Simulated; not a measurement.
# Gd2C2O6, r2SCAN: a self-consistent calculation at fixed positions

Program: an electronic-structure code (development build), plane waves with its own PAW datasets. The cell is a known structure type with other elements put in, at an estimated volume. It was generated, and needn't be a real material.

## Input

Lengths are in Å, energies in eV and positions fractional. Keys for the starting density, mixing and convergence are left out.

```yaml
crystal:
  lattice:
    - [2.56426078, 4.44143004, 0.0]
    - [-2.56426078, 4.44143004, 0.0]
    - [0.0, -2.9609537, 5.93241347]
  atoms:
    - { symbol: Gd, position: [0.0, 0.0, 0.0], spin: 7.0 }
    - { symbol: Gd, position: [0.5, 0.5, 0.5], spin: -7.0 }
    - { symbol: C, position: [0.25, 0.25, 0.75] }
    - { symbol: C, position: [0.75, 0.75, 0.25] }
    - { symbol: O, position: [0.511, 0.989, 0.75] }
    - { symbol: O, position: [0.25, 0.511, 0.75] }
    - { symbol: O, position: [0.989, 0.25, 0.75] }
    - { symbol: O, position: [0.489, 0.011, 0.25] }
    - { symbol: O, position: [0.75, 0.489, 0.25] }
    - { symbol: O, position: [0.011, 0.75, 0.25] }
kpoints:
  mp_grid: { grid: [4, 4, 3], shift: [0.0, 0.0, 0.0] }
magnetization:
  spin_polarized: true
scf:
  occupations: { method: fermi_dirac }
hamiltonian:
  pseudopotentials: { kind: paw }
  xc: r2scan
basis:
  ecutwfc: 500
```

## Result

- Free energy: -22612.2943 eV per cell, -2261.2294 eV per atom (its zero depends on the PAW datasets)
- Energy extrapolated to zero smearing: -22612.2076 eV per cell
- Valence electrons: 80
- k-points at the start of the run: 26
- Spin: collinear
- Total spin moment of the cell: about 1.5 μB

Electrons near each atom are the smooth valence density's integral over a sphere (radii in Å: Gd 1.40, C 1.06, O 0.95). The spheres may overlap, only waves up to 11 Å⁻¹ are summed, and the values aren't ionic charges. The spin moments are the program's own, from other spheres that don't overlap.

| Atom | Electrons | Spin moment, μB |
|---|---|---|
| Gd 1 | 15.65 | 6.75 |
| Gd 2 | 15.63 | -6.63 |
| C 3 | 5.45 | 0.20 |
| C 4 | 5.45 | 0.20 |
| O 5 | 5.94 | 0.02 |
| O 6 | 5.94 | 0.02 |
| O 7 | 5.94 | 0.02 |
| O 8 | 5.94 | 0.02 |
| O 9 | 5.94 | 0.02 |
| O 10 | 5.94 | 0.02 |

Long-wave Fourier components of the smooth valence density, as its integral over the cell times exp(-iG·r), in electrons:

| h k l | d, Å | Re | Im |
|---|---|---|---|
| 0 1 -1 | 3.974 | 11.2 | 0.00 |
| 1 0 -1 | 3.974 | 11.2 | 0.00 |
| 1 1 0 | 3.974 | 11.2 | 0.00 |
| 0 1 1 | 3.143 | 33.9 | 0.00 |
| 1 0 1 | 3.143 | 33.9 | 0.00 |
| 1 1 -2 | 3.143 | 33.9 | 0.00 |
| 0 0 2 | 2.966 | -10.0 | 0.00 |
| 0 1 -2 | 2.777 | 0.02 | 0.00 |
| 1 1 1 | 2.777 | 0.02 | 0.00 |
| 1 -1 0 | 2.564 | 12.4 | 0.00 |
| 1 2 -1 | 2.564 | 12.4 | 0.00 |
| 2 1 -1 | 2.564 | 12.4 | 0.00 |
| 1 2 0 | 2.354 | -16.0 | 0.00 |
| 1 2 -2 | 2.354 | 15.9 | 0.00 |

A later search on this cell and these settings reached a state 1.4 meV per atom lower, so the state above isn't the ground state.
